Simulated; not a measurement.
# H4S8, a composed functional: a self-consistent calculation at fixed positions

Program: an electronic-structure code (development build), plane waves with its own PAW datasets. The cell is a known structure type with other elements put in, then strained and with its atoms displaced. It was generated, and needn't be a real material.

## Input

Lengths are in Å, energies in eV and positions fractional. Keys for the starting density, mixing and convergence are left out.

```yaml
crystal:
  lattice:
    - [5.375752, 0.024003, -0.032036]
    - [0.013358, 2.982676, 0.000578]
    - [-0.071752, 0.002325, 11.962714]
  atoms:
    - { symbol: H, position: [0.572436, 0.006784, 0.967092] }
    - { symbol: H, position: [0.459051, 0.440191, 0.485602] }
    - { symbol: H, position: [0.891074, 0.501721, 0.007187] }
    - { symbol: H, position: [0.082278, 0.981086, 0.492944] }
    - { symbol: S, position: [0.302826, 0.519752, 0.089626] }
    - { symbol: S, position: [0.735368, 0.931287, 0.589596] }
    - { symbol: S, position: [0.34963, 0.97856, 0.360859] }
    - { symbol: S, position: [0.635556, 0.47071, 0.840785] }
    - { symbol: S, position: [0.825529, 0.519824, 0.384216] }
    - { symbol: S, position: [0.17843, 0.053427, 0.878539] }
    - { symbol: S, position: [0.84453, 0.953069, 0.142483] }
    - { symbol: S, position: [0.162826, 0.514101, 0.65731] }
kpoints:
  mp_grid: { grid: [4, 6, 2], shift: [0.5, 0.0, 0.5] }
magnetization:
  spin_polarized: false
scf:
  occupations: { method: fermi_dirac, width: 0.1002 }
  lower_state_search: "off"
hamiltonian:
  pseudopotentials: { kind: paw }
  xc: { exchange: r2scan, correlation: pbe }
basis:
  ecutwfc: 500
```

## Result

- Free energy: -7291.8257 eV per cell, -607.6521 eV per atom (its zero depends on the PAW datasets)
- Energy extrapolated to zero smearing: -7291.6544 eV per cell
- Valence electrons: 52
- k-points at the start of the run: 24
- Spin: not polarised

Electrons near each atom are the smooth valence density's integral over a sphere (radii in Å: H 0.66, S 1.32). The spheres may overlap, only waves up to 11 Å⁻¹ are summed, and the values aren't ionic charges.

| Atom | Electrons |
|---|---|
| H 1 | 0.41 |
| H 2 | 0.41 |
| H 3 | 0.40 |
| H 4 | 0.41 |
| S 5 | 4.83 |
| S 6 | 4.86 |
| S 7 | 4.87 |
| S 8 | 4.87 |
| S 9 | 4.85 |
| S 10 | 4.82 |
| S 11 | 4.84 |
| S 12 | 4.85 |

Long-wave Fourier components of the smooth valence density, as its integral over the cell times exp(-iG·r), in electrons:

| h k l | d, Å | Re | Im |
|---|---|---|---|
| 0 0 1 | 11.962 | -0.30 | 0.90 |
| 0 0 2 | 5.981 | 2.34 | 1.38 |
| 1 0 0 | 5.375 | 1.24 | 0.03 |
| 1 0 -1 | 4.925 | -1.75 | -2.98 |
| 1 0 1 | 4.881 | 0.49 | -3.07 |
| 1 0 -2 | 4.022 | -0.99 | 4.27 |
| 0 0 3 | 3.987 | -0.55 | -2.51 |
| 1 0 2 | 3.974 | 0.36 | -3.32 |
| 1 0 -3 | 3.221 | 2.10 | -4.03 |
| 1 0 3 | 3.184 | -1.06 | -3.34 |
| 0 0 4 | 2.990 | -13.8 | -2.25 |
| 0 1 0 | 2.983 | -0.43 | 1.52 |
| 0 1 1 | 2.894 | 0.77 | -3.17 |
| 0 1 -1 | 2.894 | -1.87 | 0.47 |

This state isn't known to be the ground state.
